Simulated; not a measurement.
# In2Sb4S8Br2, r2SCAN: a self-consistent calculation at fixed positions

Program: an electronic-structure code (development build), plane waves with its own PAW datasets. The cell is a known structure type with other elements put in, at an estimated volume. It was generated, and needn't be a real material.

## Input

Lengths are in Å, energies in eV and positions fractional. Keys for the starting density, mixing and convergence are left out.

```yaml
crystal:
  lattice:
    - [0.0, 3.906138, 0.0]
    - [10.137218, -1.953069, 0.0]
    - [-4.641335, 1.953069, -10.275602]
  atoms:
    - { symbol: In, position: [0.33726, 0.11451, 0.43999] }
    - { symbol: In, position: [0.66274, 0.88549, 0.56001] }
    - { symbol: Sb, position: [0.04708, 0.31675, 0.22259] }
    - { symbol: Sb, position: [0.95292, 0.68325, 0.77741] }
    - { symbol: Sb, position: [0.29768, 0.68734, 0.09198] }
    - { symbol: Sb, position: [0.70232, 0.31266, 0.90802] }
    - { symbol: S, position: [0.21209, 0.07956, 0.65538] }
    - { symbol: S, position: [0.78791, 0.92044, 0.34462] }
    - { symbol: S, position: [0.67978, 0.50055, 0.14099] }
    - { symbol: S, position: [0.32022, 0.49945, 0.85901] }
    - { symbol: S, position: [0.46155, 0.1378, 0.2147] }
    - { symbol: S, position: [0.53845, 0.8622, 0.7853] }
    - { symbol: S, position: [0.0972, 0.17155, 0.97715] }
    - { symbol: S, position: [0.9028, 0.82845, 0.02285] }
    - { symbol: Br, position: [0.89565, 0.3259, 0.5346] }
    - { symbol: Br, position: [0.10435, 0.6741, 0.4654] }
kpoints:
  mp_grid: { grid: [5, 2, 2], shift: [0.5, 0.5, 0.5] }
magnetization:
  spin_polarized: false
scf:
  occupations: { method: fermi_dirac }
  lower_state_search: "off"
hamiltonian:
  pseudopotentials: { kind: paw }
  xc: r2scan
basis:
  ecutwfc: 500
```

## Result

- Free energy: -50060.5770 eV per cell, -3128.7861 eV per atom (its zero depends on the PAW datasets)
- Energy extrapolated to zero smearing: -50060.5769 eV per cell
- Valence electrons: 148
- k-points at the start of the run: 10
- Spin: not polarised

Electrons near each atom are the smooth valence density's integral over a sphere (radii in Å: In 1.40, Sb 1.40, S 1.32, Br 1.40). The spheres may overlap, only waves up to 11 Å⁻¹ are summed, and the values aren't ionic charges.

| Atom | Electrons |
|---|---|
| In 1 | 11.31 |
| In 2 | 11.31 |
| Sb 3 | 12.86 |
| Sb 4 | 12.86 |
| Sb 5 | 12.83 |
| Sb 6 | 12.83 |
| S 7 | 5.29 |
| S 8 | 5.29 |
| S 9 | 5.26 |
| S 10 | 5.26 |
| S 11 | 5.24 |
| S 12 | 5.24 |
| S 13 | 5.24 |
| S 14 | 5.24 |
| Br 15 | 6.11 |
| Br 16 | 6.11 |

Long-wave Fourier components of the smooth valence density, as its integral over the cell times exp(-iG·r), in electrons:

| h k l | d, Å | Re | Im |
|---|---|---|---|
| 0 0 1 | 10.276 | 7.38 | 0.00 |
| 0 1 0 | 9.239 | 1.34 | 0.00 |
| 0 1 -1 | 8.939 | -10.9 | 0.00 |
| 0 1 1 | 5.787 | -39.9 | 0.00 |
| 0 1 -2 | 5.568 | -3.42 | 0.00 |
| 0 0 2 | 5.138 | 6.91 | 0.00 |
| 0 2 -1 | 5.064 | -13.4 | 0.00 |
| 0 2 0 | 4.619 | -27.2 | 0.00 |
| 0 2 -2 | 4.470 | -1.04 | 0.00 |
| 0 1 2 | 3.865 | 21.8 | 0.00 |
| 1 0 0 | 3.816 | 8.43 | 0.00 |
| 1 -1 1 | 3.816 | 8.43 | 0.00 |
| 0 1 -3 | 3.755 | -20.9 | 0.00 |
| 1 0 1 | 3.701 | -11.6 | 0.00 |

This state isn't known to be the ground state.
